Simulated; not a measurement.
# AgCd2Au, PBE: a self-consistent calculation at fixed positions

Program: an electronic-structure code (development build), plane waves with its own PAW datasets. The cell is strained, with displaced atoms. It was generated, and needn't be a real material.

## Input

Lengths are in Å, energies in eV and positions fractional. Keys for the starting density, mixing and convergence are left out.

```yaml
crystal:
  lattice:
    - [-0.013204, 3.354284, 3.380238]
    - [3.370943, -0.022159, 3.389194]
    - [3.345564, 3.337861, 0.00322]
  atoms:
    - { symbol: Ag, position: [0.00869, 0.008681, 0.975858] }
    - { symbol: Cd, position: [0.260262, 0.25157, 0.256711] }
    - { symbol: Cd, position: [0.746849, 0.733016, 0.752131] }
    - { symbol: Au, position: [0.513635, 0.481541, 0.521323] }
kpoints:
  mp_grid: { grid: [5, 5, 5], shift: [0.5, 0.0, 0.5] }
magnetization:
  spin_polarized: false
scf:
  occupations: { method: fermi_dirac }
  lower_state_search: "off"
hamiltonian:
  pseudopotentials: { kind: paw }
  xc: pbe
basis:
  ecutwfc: 420
```

## Result

- Free energy: -37249.2761 eV per cell, -9312.3190 eV per atom (its zero depends on the PAW datasets)
- Energy extrapolated to zero smearing: -37249.2553 eV per cell
- Valence electrons: 78
- k-points at the start of the run: 63
- Spin: not polarised

Electrons near each atom are the smooth valence density's integral over a sphere (radii in Å: Ag 1.40, Cd 1.40, Au 1.40). The spheres may overlap, only waves up to 11 Å⁻¹ are summed, and the values aren't ionic charges.

| Atom | Electrons |
|---|---|
| Ag 1 | 18.05 |
| Cd 2 | 18.77 |
| Cd 3 | 18.77 |
| Au 4 | 17.83 |

Long-wave Fourier components of the smooth valence density, as its integral over the cell times exp(-iG·r), in electrons:

| h k l | d, Å | Re | Im |
|---|---|---|---|
| 0 1 0 | 3.911 | -1.14 | -2.53 |
| 1 0 0 | 3.897 | -0.68 | 0.43 |
| 1 1 1 | 3.877 | 4.23 | 2.08 |
| 0 0 1 | 3.872 | 0.12 | 4.12 |
| 1 1 0 | 3.383 | -2.32 | -1.86 |
| 0 1 1 | 3.365 | -2.38 | 0.50 |
| 1 0 1 | 3.357 | -2.70 | -0.03 |
| 1 -1 0 | 2.390 | 41.6 | -3.41 |
| 1 2 1 | 2.390 | 41.5 | 1.01 |
| 0 1 -1 | 2.385 | 41.2 | 1.84 |
| 1 0 -1 | 2.381 | 41.4 | -1.55 |
| 2 1 1 | 2.381 | 41.2 | -2.37 |
| 1 1 2 | 2.363 | 40.7 | -0.80 |
| 1 2 0 | 2.043 | 4.28 | -2.24 |

This state isn't known to be the ground state.
